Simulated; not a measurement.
# Na2F2, LDA: a self-consistent calculation at fixed positions

Program: an electronic-structure code (development build), plane waves with its own PAW datasets. The cell is a known structure type with other elements put in, at an estimated volume, with no exact symmetry. It was generated, and needn't be a real material.

## Input

Lengths are in Å, energies in eV and positions fractional. Keys for the starting density, mixing and convergence are left out.

```yaml
crystal:
  lattice:
    - [-2.35604168, -0.03531017, 2.31821057]
    - [2.30944012, 0.00288692, 2.271609]
    - [0.03819809, 4.69455443, -0.03242325]
  atoms:
    - { symbol: Na, position: [0.993245, 0.987834, 0.991619] }
    - { symbol: Na, position: [0.493036, 0.513212, 0.507928] }
    - { symbol: F, position: [0.011358, 0.993576, 0.51001] }
    - { symbol: F, position: [0.50574, 0.500973, 0.006447] }
kpoints:
  mp_grid: { grid: [5, 6, 4], shift: [0.0, 0.0, 0.5] }
magnetization:
  spin_polarized: false
scf:
  occupations: { method: fermi_dirac }
  lower_state_search: "off"
hamiltonian:
  pseudopotentials: { kind: paw }
  xc: lda
basis:
  ecutwfc: 420
```

## Result

- Free energy: -4526.0834 eV per cell, -1131.5209 eV per atom (its zero depends on the PAW datasets)
- Energy extrapolated to zero smearing: -4526.0834 eV per cell
- Valence electrons: 32
- k-points at the start of the run: 60
- Spin: not polarised

Electrons near each atom are the smooth valence density's integral over a sphere (radii in Å: Na 1.40, F 0.96). The spheres may overlap, only waves up to 11 Å⁻¹ are summed, and the values aren't ionic charges.

| Atom | Electrons |
|---|---|
| Na 1 | 8.47 |
| Na 2 | 8.47 |
| F 3 | 6.69 |
| F 4 | 6.69 |

Long-wave Fourier components of the smooth valence density, as its integral over the cell times exp(-iG·r), in electrons:

| h k l | d, Å | Re | Im |
|---|---|---|---|
| 0 0 1 | 4.694 | 0.01 | 0.93 |
| 1 0 0 | 3.304 | -0.01 | -0.22 |
| 0 1 0 | 3.239 | 0.00 | 1.37 |
| 1 0 -1 | 2.729 | 2.30 | 0.56 |
| 1 0 1 | 2.675 | 2.39 | 1.66 |
| 0 1 1 | 2.668 | 2.26 | 0.33 |
| 0 1 -1 | 2.664 | 2.39 | -0.77 |
| 0 0 2 | 2.347 | 21.1 | -0.93 |
| 1 -1 0 | 2.332 | 21.0 | -0.11 |
| 1 1 0 | 2.294 | 20.8 | 0.13 |
| 1 -1 -1 | 2.102 | 0.07 | -1.20 |
| 1 -1 1 | 2.075 | 0.07 | 0.12 |
| 1 1 -1 | 2.073 | -0.01 | 0.16 |
| 1 1 1 | 2.050 | -0.05 | 1.46 |

This state isn't known to be the ground state.
